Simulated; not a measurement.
# Ge6Mn6Sc, PBE: a self-consistent calculation at fixed positions

Program: an electronic-structure code (development build), plane waves with its own PAW datasets. The cell is a slab in vacuum. It was generated, and needn't be a real material.

## Input

Lengths are in Å, energies in eV and positions fractional. Keys for the starting density, mixing and convergence are left out.

```yaml
crystal:
  lattice:
    - [7.96303, 0.0, 0.0]
    - [0.013435, -5.093851, 0.0]
    - [0.0, 0.0, 12.095895]
  atoms:
    - { symbol: Ge, position: [0.169409, 0.914436, 0.050743] }
    - { symbol: Ge, position: [0.829431, 0.922535, 0.054003] }
    - { symbol: Mn, position: [0.24192, 0.661782, 0.242064], spin: 4.5 }
    - { symbol: Mn, position: [0.26113, 0.171596, 0.24482], spin: 4.5 }
    - { symbol: Mn, position: [0.247376, 0.445327, 0.059205], spin: 4.5 }
    - { symbol: Mn, position: [0.750547, 0.438025, 0.060297], spin: 4.5 }
    - { symbol: Mn, position: [0.75189, 0.157244, 0.23641], spin: 4.5 }
    - { symbol: Mn, position: [0.744258, 0.662219, 0.25238], spin: 4.5 }
    - { symbol: Sc, position: [0.506209, 0.912919, 0.060926] }
    - { symbol: Ge, position: [0.003383, 0.434799, 0.17314] }
    - { symbol: Ge, position: [0.996982, 0.940735, 0.303413] }
    - { symbol: Ge, position: [0.476416, 0.431515, 0.174203] }
    - { symbol: Ge, position: [0.490693, 0.910142, 0.304089] }
kpoints:
  mp_grid: { grid: [3, 4, 1], shift: [0.5, 0.5, 0.0] }
magnetization:
  spin_polarized: true
scf:
  occupations: { method: fermi_dirac, width: 0.0228 }
hamiltonian:
  pseudopotentials: { kind: paw }
  xc: pbe
basis:
  ecutwfc: 420
```

## Result

- Free energy: -51293.6945 eV per cell, -3945.6688 eV per atom (its zero depends on the PAW datasets)
- Energy extrapolated to zero smearing: -51293.6899 eV per cell
- Valence electrons: 185
- k-points at the start of the run: 6
- Spin: collinear
- Total spin moment of the cell: about 16.9 μB

Electrons near each atom are the smooth valence density's integral over a sphere (radii in Å: Ge 1.40, Mn 1.40, Sc 1.40). The spheres may overlap, only waves up to 11 Å⁻¹ are summed, and the values aren't ionic charges. The spin moments are the program's own, from other spheres that don't overlap.

| Atom | Electrons | Spin moment, μB |
|---|---|---|
| Ge 1 | 12.93 | -0.06 |
| Ge 2 | 12.99 | -0.06 |
| Mn 3 | 14.84 | 2.18 |
| Mn 4 | 14.72 | 2.61 |
| Mn 5 | 14.56 | 2.86 |
| Mn 6 | 14.39 | 3.17 |
| Mn 7 | 14.66 | 2.60 |
| Mn 8 | 14.57 | 2.79 |
| Sc 9 | 9.58 | -0.11 |
| Ge 10 | 13.27 | -0.09 |
| Ge 11 | 12.98 | -0.10 |
| Ge 12 | 13.44 | -0.07 |
| Ge 13 | 13.07 | -0.11 |

Long-wave Fourier components of the smooth valence density, as its integral over the cell times exp(-iG·r), in electrons:

| h k l | d, Å | Re | Im |
|---|---|---|---|
| 0 0 1 | 12.096 | 68.4 | -132 |
| 1 0 0 | 7.963 | 2.58 | -2.28 |
| 1 0 1 | 6.651 | 1.39 | -0.66 |
| 1 0 -1 | 6.651 | 5.29 | -0.76 |
| 0 0 2 | 6.048 | -41.6 | -49.5 |
| 0 1 0 | 5.094 | 3.26 | 7.96 |
| 1 0 2 | 4.816 | 2.75 | 0.08 |
| 1 0 -2 | 4.816 | 4.61 | 2.94 |
| 0 1 1 | 4.695 | -8.86 | -3.17 |
| 0 1 -1 | 4.695 | -15.6 | -1.30 |
| 1 1 0 | 4.296 | 2.67 | 3.39 |
| 1 -1 0 | 4.286 | 3.23 | 3.07 |
| 1 1 1 | 4.048 | 5.43 | 4.34 |
| 1 1 -1 | 4.048 | 1.79 | 4.26 |

This state isn't known to be the ground state.
